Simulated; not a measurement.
# Ge4Pt4Se4, a composed functional: a self-consistent calculation at fixed positions

Program: an electronic-structure code (development build), plane waves with its own PAW datasets. The cell is a known structure type with other elements put in, at an estimated volume, with no exact symmetry. It was generated, and needn't be a real material.

## Input

Lengths are in Å, energies in eV and positions fractional. Keys for the starting density, mixing and convergence are left out.

```yaml
crystal:
  lattice:
    - [6.08125815, -0.00612667, -0.00735082]
    - [-0.00618501, 6.25964856, 0.06589931]
    - [-0.00732313, 0.06503114, 5.86229287]
  atoms:
    - { symbol: Ge, position: [0.353825, 0.195851, 0.57972] }
    - { symbol: Ge, position: [0.575202, 0.854863, 0.163562] }
    - { symbol: Ge, position: [0.144944, 0.191566, 0.058387] }
    - { symbol: Ge, position: [0.902728, 0.902538, 0.627527] }
    - { symbol: Pt, position: [0.984762, 0.782785, 0.985084] }
    - { symbol: Pt, position: [0.96478, 0.302754, 0.485728] }
    - { symbol: Pt, position: [0.476338, 0.714934, 0.529102] }
    - { symbol: Pt, position: [0.479423, 0.292918, 0.017247] }
    - { symbol: Se, position: [0.604777, 0.382521, 0.347648] }
    - { symbol: Se, position: [0.416295, 0.654892, 0.917774] }
    - { symbol: Se, position: [0.865536, 0.28348, 0.87628] }
    - { symbol: Se, position: [0.149129, 0.631543, 0.336022] }
kpoints:
  mp_grid: { grid: [3, 3, 3], shift: [0.0, 0.5, 0.0] }
magnetization:
  spin_polarized: false
scf:
  occupations: { method: fermi_dirac, width: 0.0935 }
  lower_state_search: "off"
hamiltonian:
  pseudopotentials: { kind: paw }
  xc:
    exchange: { pbe: { weight: 1.0, kappa: 0.926, mu: 0.1262 } }
    correlation: pbesol
basis:
  ecutwfc: 420
```

## Result

- Free energy: -88283.5655 eV per cell, -7356.9638 eV per atom (its zero depends on the PAW datasets)
- Energy extrapolated to zero smearing: -88283.5150 eV per cell
- Valence electrons: 192
- k-points at the start of the run: 14
- Spin: not polarised

Electrons near each atom are the smooth valence density's integral over a sphere (radii in Å: Ge 1.40, Pt 1.40, Se 1.40). The spheres may overlap, only waves up to 11 Å⁻¹ are summed, and the values aren't ionic charges.

| Atom | Electrons |
|---|---|
| Ge 1 | 12.91 |
| Ge 2 | 13.23 |
| Ge 3 | 13.65 |
| Ge 4 | 12.96 |
| Pt 5 | 17.06 |
| Pt 6 | 17.26 |
| Pt 7 | 17.28 |
| Pt 8 | 17.67 |
| Se 9 | 15.76 |
| Se 10 | 15.58 |
| Se 11 | 15.54 |
| Se 12 | 15.34 |

Long-wave Fourier components of the smooth valence density, as the integral over the cell of the density times exp(-iG·r), in electrons:

| h k l | d, Å | Re | Im |
|---|---|---|---|
| 0 1 0 | 6.258 | -14.3 | -6.86 |
| 1 0 0 | 6.081 | -6.57 | -5.58 |
| 0 0 1 | 5.861 | 5.61 | -5.79 |
| 1 -1 0 | 4.366 | 8.62 | 12.6 |
| 1 1 0 | 4.357 | 18.6 | -1.85 |
| 0 1 1 | 4.325 | 8.64 | 11.4 |
| 0 1 -1 | 4.233 | 3.43 | -11.3 |
| 1 0 -1 | 4.225 | 4.20 | -12.5 |
| 1 0 1 | 4.215 | -5.53 | 9.13 |
| 1 -1 -1 | 3.530 | 14.1 | -19.7 |
| 1 1 1 | 3.519 | 8.26 | 17.0 |
| 1 1 -1 | 3.475 | -2.88 | 2.45 |
| 1 -1 1 | 3.473 | 2.71 | 1.30 |
| 0 2 0 | 3.129 | -67.2 | 12.6 |

This state isn't known to be the ground state.
